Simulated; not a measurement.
# Pd2La2Mg4, PBE: a self-consistent calculation at fixed positions

Program: an electronic-structure code (development build), plane waves with its own PAW datasets. The cell is a known structure type with other elements put in, at an estimated volume. It was generated, and needn't be a real material.

## Input

Lengths are in Å, energies in eV and positions fractional. Keys for the starting density, mixing and convergence are left out.

```yaml
crystal:
  lattice:
    - [4.502265, 0.0, 0.0]
    - [2.251133, -5.287451, 0.0]
    - [0.0, 0.0, -8.06529]
  atoms:
    - { symbol: Pd, position: [0.77164, 0.45672, 0.75] }
    - { symbol: Pd, position: [0.22836, 0.54328, 0.25] }
    - { symbol: La, position: [0.05961, 0.88078, 0.75] }
    - { symbol: La, position: [0.94039, 0.11922, 0.25] }
    - { symbol: Mg, position: [0.35019, 0.29962, 0.9447] }
    - { symbol: Mg, position: [0.64981, 0.70038, 0.4447] }
    - { symbol: Mg, position: [0.64981, 0.70038, 0.0553] }
    - { symbol: Mg, position: [0.35019, 0.29962, 0.5553] }
kpoints:
  mp_grid: { grid: [4, 4, 3], shift: [0.0, 0.0, 0.0] }
magnetization:
  spin_polarized: false
scf:
  occupations: { method: fermi_dirac }
  lower_state_search: "off"
hamiltonian:
  pseudopotentials: { kind: paw }
  xc: pbe
basis:
  ecutwfc: 420
```

## Result

- Free energy: -34145.4174 eV per cell, -4268.1772 eV per atom (its zero depends on the PAW datasets)
- Energy extrapolated to zero smearing: -34145.3315 eV per cell
- Valence electrons: 98
- k-points at the start of the run: 14
- Spin: not polarised

Electrons near each atom are the smooth valence density's integral over a sphere (radii in Å: Pd 1.40, La 1.40, Mg 1.40). The spheres may overlap, only waves up to 11 Å⁻¹ are summed, and the values aren't ionic charges.

| Atom | Electrons |
|---|---|
| Pd 1 | 17.30 |
| Pd 2 | 17.30 |
| La 3 | 8.19 |
| La 4 | 8.19 |
| Mg 5 | 8.98 |
| Mg 6 | 8.98 |
| Mg 7 | 8.98 |
| Mg 8 | 8.98 |

Long-wave Fourier components of the smooth valence density, as its integral over the cell times exp(-iG·r), in electrons:

| h k l | d, Å | Re | Im |
|---|---|---|---|
| 0 1 0 | 5.287 | -29.5 | 0.00 |
| 0 1 1 | 4.422 | 9.64 | 0.00 |
| 0 1 -1 | 4.422 | -9.64 | 0.00 |
| 1 0 0 | 4.143 | -3.79 | 0.00 |
| 1 1 0 | 4.143 | -3.79 | 0.00 |
| 0 0 2 | 4.033 | -15.5 | 0.00 |
| 1 0 1 | 3.685 | -14.2 | 0.00 |
| 1 0 -1 | 3.685 | 14.2 | 0.00 |
| 1 1 1 | 3.685 | 14.2 | 0.00 |
| 1 1 -1 | 3.685 | -14.2 | 0.00 |
| 0 1 2 | 3.207 | 10.3 | 0.00 |
| 0 1 -2 | 3.207 | 10.3 | 0.00 |
| 1 0 2 | 2.890 | -22.6 | 0.00 |
| 1 0 -2 | 2.890 | -22.6 | 0.00 |

This state isn't known to be the ground state.
